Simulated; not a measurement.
# DyH2, PBE +U: a self-consistent calculation at fixed positions

Program: an electronic-structure code (development build), plane waves with its own PAW datasets. The cell is a known structure type with other elements put in, then strained and with its atoms displaced. It was generated, and needn't be a real material.

## Input

Lengths are in Å, energies in eV and positions fractional. Keys for the starting density, mixing and convergence are left out.

```yaml
crystal:
  lattice:
    - [-2.097374, 1.972861, 2.548771]
    - [2.065377, -1.961169, 2.51316]
    - [2.108923, 1.972718, -2.539241]
  atoms:
    - { symbol: Dy, position: [0.99686, 0.022417, 0.002898] }
    - { symbol: H, position: [0.696123, 0.243316, 0.583632] }
    - { symbol: H, position: [0.331224, 0.799175, 0.608315] }
kpoints:
  mp_grid: { grid: [6, 6, 6], shift: [0.0, 0.0, 0.0] }
magnetization:
  spin_polarized: true
scf:
  occupations: { method: methfessel_paxton, width: 0.0561 }
hamiltonian:
  pseudopotentials: { kind: paw }
  xc: pbe
  hubbard:
    projectors: all-electron-ortho-atomic
    sites: [{ species: Dy, l: f, u_eff: 3.74 }]
basis:
  ecutwfc: 420
```

## Result

- Free energy: -10637.8573 eV per cell, -3545.9524 eV per atom (its zero depends on the PAW datasets)
- Energy extrapolated to zero smearing: -10637.8573 eV per cell
- Valence electrons: 22
- k-points at the start of the run: 112
- Spin: collinear
- Total spin moment of the cell: about 4.9 μB

Electrons near each atom are the smooth valence density's integral over a sphere (radii in Å: Dy 1.40, H 0.66). The spheres may overlap, only waves up to 11 Å⁻¹ are summed, and the values aren't ionic charges. The spin moments are the program's own, from other spheres that don't overlap.

| Atom | Electrons | Spin moment, μB |
|---|---|---|
| Dy 1 | 17.73 | 4.63 |
| H 2 | 0.67 | -0.01 |
| H 3 | 0.66 | -0.01 |

Eigenvalues of the Hubbard occupation matrices (spin up; spin down):

- Dy 1 4f: 1.00 1.00 1.00 1.00 1.00 1.00 1.00; 0.00 0.00 0.00 0.01 0.24 1.00 1.00

Long-wave Fourier components of the smooth valence density, as the integral over the cell of the density times exp(-iG·r), in electrons:

| h k l | d, Å | Re | Im |
|---|---|---|---|
| 1 0 -1 | 3.240 | 13.7 | 0.77 |
| 0 1 0 | 3.201 | 13.2 | -1.88 |
| 1 0 0 | 3.119 | 12.2 | 0.32 |
| 0 1 -1 | 3.105 | 12.6 | -1.62 |
| 0 0 1 | 2.876 | 11.0 | 0.65 |
| 1 -1 0 | 2.859 | 10.5 | 1.88 |
| 1 1 -1 | 2.531 | 9.90 | -1.58 |
| 1 -1 -1 | 2.087 | 9.78 | 2.24 |
| 1 -1 1 | 1.973 | 9.12 | 0.71 |
| 2 0 -1 | 1.907 | 8.69 | 0.72 |
| 1 1 -2 | 1.905 | 8.52 | -0.01 |
| 1 1 0 | 1.895 | 8.67 | -1.15 |
| 0 2 -1 | 1.884 | 8.52 | -1.81 |
| 1 0 -2 | 1.742 | 7.03 | 0.25 |

A later search on this cell and these settings reached a lower state, so the state above isn't the ground state. An open f shell has many self-consistent states, and a run often ends in a higher one.
